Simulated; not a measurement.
# Zn2F4, r2SCAN: a self-consistent calculation at fixed positions

Program: an electronic-structure code (development build), plane waves with its own PAW datasets. The cell is strained, with displaced atoms. It was generated, and needn't be a real material.

## Input

Lengths are in Å, energies in eV and positions fractional. Keys for the starting density, mixing and convergence are left out.

```yaml
crystal:
  lattice:
    - [4.743446, -0.016333, -0.019668]
    - [-0.016333, 4.722261, 0.087694]
    - [-0.013101, 0.058412, 3.151573]
  atoms:
    - { symbol: Zn, position: [0.003937, 0.999248, 0.004462] }
    - { symbol: Zn, position: [0.50298, 0.50375, 0.512385] }
    - { symbol: F, position: [0.303203, 0.303749, 0.005226] }
    - { symbol: F, position: [0.195154, 0.804849, 0.501277] }
    - { symbol: F, position: [0.698307, 0.694845, 0.997162] }
    - { symbol: F, position: [0.795685, 0.197114, 0.501395] }
kpoints:
  mp_grid: { grid: [4, 4, 6], shift: [0.5, 0.0, 0.5] }
magnetization:
  spin_polarized: false
scf:
  occupations: { method: fermi_dirac }
  lower_state_search: "off"
hamiltonian:
  pseudopotentials: { kind: paw }
  xc: r2scan
basis:
  ecutwfc: 500
```

## Result

- Free energy: -9894.2705 eV per cell, -1649.0451 eV per atom (its zero depends on the PAW datasets)
- Energy extrapolated to zero smearing: -9894.2705 eV per cell
- Valence electrons: 52
- k-points at the start of the run: 48
- Spin: not polarised

Electrons near each atom are the smooth valence density's integral over a sphere (radii in Å: Zn 1.40, F 0.96). The spheres may overlap, only waves up to 11 Å⁻¹ are summed, and the values aren't ionic charges.

| Atom | Electrons |
|---|---|
| Zn 1 | 11.50 |
| Zn 2 | 11.52 |
| F 3 | 6.77 |
| F 4 | 6.77 |
| F 5 | 6.77 |
| F 6 | 6.76 |

Long-wave Fourier components of the smooth valence density, as its integral over the cell times exp(-iG·r), in electrons:

| h k l | d, Å | Re | Im |
|---|---|---|---|
| 1 0 0 | 4.743 | -0.17 | 0.08 |
| 0 1 0 | 4.720 | -0.04 | 0.22 |
| 1 -1 0 | 3.357 | 20.0 | -0.64 |
| 1 1 0 | 3.334 | 20.0 | -0.28 |
| 0 0 1 | 3.150 | 0.02 | 0.44 |
| 0 1 1 | 2.666 | 8.62 | -0.92 |
| 1 0 -1 | 2.634 | 9.43 | 0.36 |
| 1 0 1 | 2.614 | 8.86 | -1.19 |
| 0 1 -1 | 2.576 | 8.98 | 0.63 |
| 2 0 0 | 2.372 | -0.27 | -1.01 |
| 0 2 0 | 2.360 | 0.14 | -0.25 |
| 1 -1 -1 | 2.335 | 16.7 | -0.31 |
| 1 1 1 | 2.314 | -16.3 | 0.45 |
| 1 1 -1 | 2.267 | -16.3 | -0.53 |

This state isn't known to be the ground state.
